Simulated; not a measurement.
# Tl3Pd3Gd3, PBE +U: a self-consistent calculation at fixed positions

Program: an electronic-structure code (development build), plane waves with its own PAW datasets. The cell is strained, with displaced atoms. It was generated, and needn't be a real material.

## Input

Lengths are in Å, energies in eV and positions fractional. Keys for the starting density, mixing and convergence are left out.

```yaml
crystal:
  lattice:
    - [3.984755, 6.859506, -0.051583]
    - [-3.897369, 6.809053, -0.050656]
    - [-0.000455, -0.028936, 3.865525]
  atoms:
    - { symbol: Tl, position: [0.237962, 0.757229, 0.989676], spin: 0.0 }
    - { symbol: Tl, position: [0.754876, 0.987638, 0.97798], spin: 0.0 }
    - { symbol: Tl, position: [0.993509, 0.256665, 0.99509], spin: 0.0 }
    - { symbol: Pd, position: [0.011712, 0.008441, 0.519052], spin: 1.0 }
    - { symbol: Pd, position: [0.357841, 0.316974, 0.969155], spin: 1.0 }
    - { symbol: Pd, position: [0.6928, 0.664788, 0.987858], spin: 1.0 }
    - { symbol: Gd, position: [0.587544, 0.430635, 0.50529], spin: 7.0 }
    - { symbol: Gd, position: [0.422721, 0.987046, 0.494798], spin: 7.0 }
    - { symbol: Gd, position: [0.021679, 0.546121, 0.495648], spin: 7.0 }
kpoints:
  mp_grid: { grid: [3, 3, 5], shift: [0.0, 0.0, 0.0] }
magnetization:
  spin_polarized: true
scf:
  occupations: { method: fermi_dirac }
hamiltonian:
  pseudopotentials: { kind: paw }
  xc: pbe
  hubbard:
    projectors: all-electron-ortho-atomic
    sites: [{ species: Gd, l: f, u_eff: 3.25 }]
basis:
  ecutwfc: 420
```

## Result

- Free energy: -83252.5235 eV per cell, -9250.2804 eV per atom (its zero depends on the PAW datasets)
- Energy extrapolated to zero smearing: -83252.4313 eV per cell
- Valence electrons: 147
- k-points at the start of the run: 23
- Spin: collinear
- Total spin moment of the cell: about 22.1 μB

Electrons near each atom are the smooth valence density's integral over a sphere (radii in Å: Tl 1.40, Pd 1.40, Gd 1.40). The spheres may overlap, only waves up to 11 Å⁻¹ are summed, and the values aren't ionic charges. The spin moments are the program's own, from other spheres that don't overlap.

| Atom | Electrons | Spin moment, μB |
|---|---|---|
| Tl 1 | 11.43 | 0.00 |
| Tl 2 | 11.39 | 0.01 |
| Tl 3 | 11.50 | 0.00 |
| Pd 4 | 17.42 | 0.01 |
| Pd 5 | 17.28 | -0.02 |
| Pd 6 | 17.34 | -0.02 |
| Gd 7 | 15.63 | 7.10 |
| Gd 8 | 15.64 | 7.10 |
| Gd 9 | 15.68 | 7.08 |

Long-wave Fourier components of the smooth valence density, as its integral over the cell times exp(-iG·r), in electrons:

| h k l | d, Å | Re | Im |
|---|---|---|---|
| 1 0 0 | 6.866 | 1.07 | 0.60 |
| 1 1 0 | 6.833 | -2.70 | -3.69 |
| 0 1 0 | 6.790 | -1.06 | -1.74 |
| 2 1 0 | 3.966 | 18.6 | -2.25 |
| 1 -1 0 | 3.941 | 15.4 | -7.11 |
| 1 2 0 | 3.922 | 19.0 | -5.59 |
| 0 0 1 | 3.865 | 2.19 | 7.08 |
| 2 0 0 | 3.433 | 15.3 | -1.71 |
| 2 2 0 | 3.417 | 17.8 | -2.18 |
| 0 2 0 | 3.395 | 18.4 | 3.87 |
| 1 1 -1 | 3.386 | -8.02 | 4.49 |
| 1 0 -1 | 3.379 | -7.98 | 4.61 |
| 0 1 -1 | 3.370 | -8.08 | 0.71 |
| 1 0 1 | 3.357 | -7.73 | 3.87 |

This state isn't known to be the ground state.
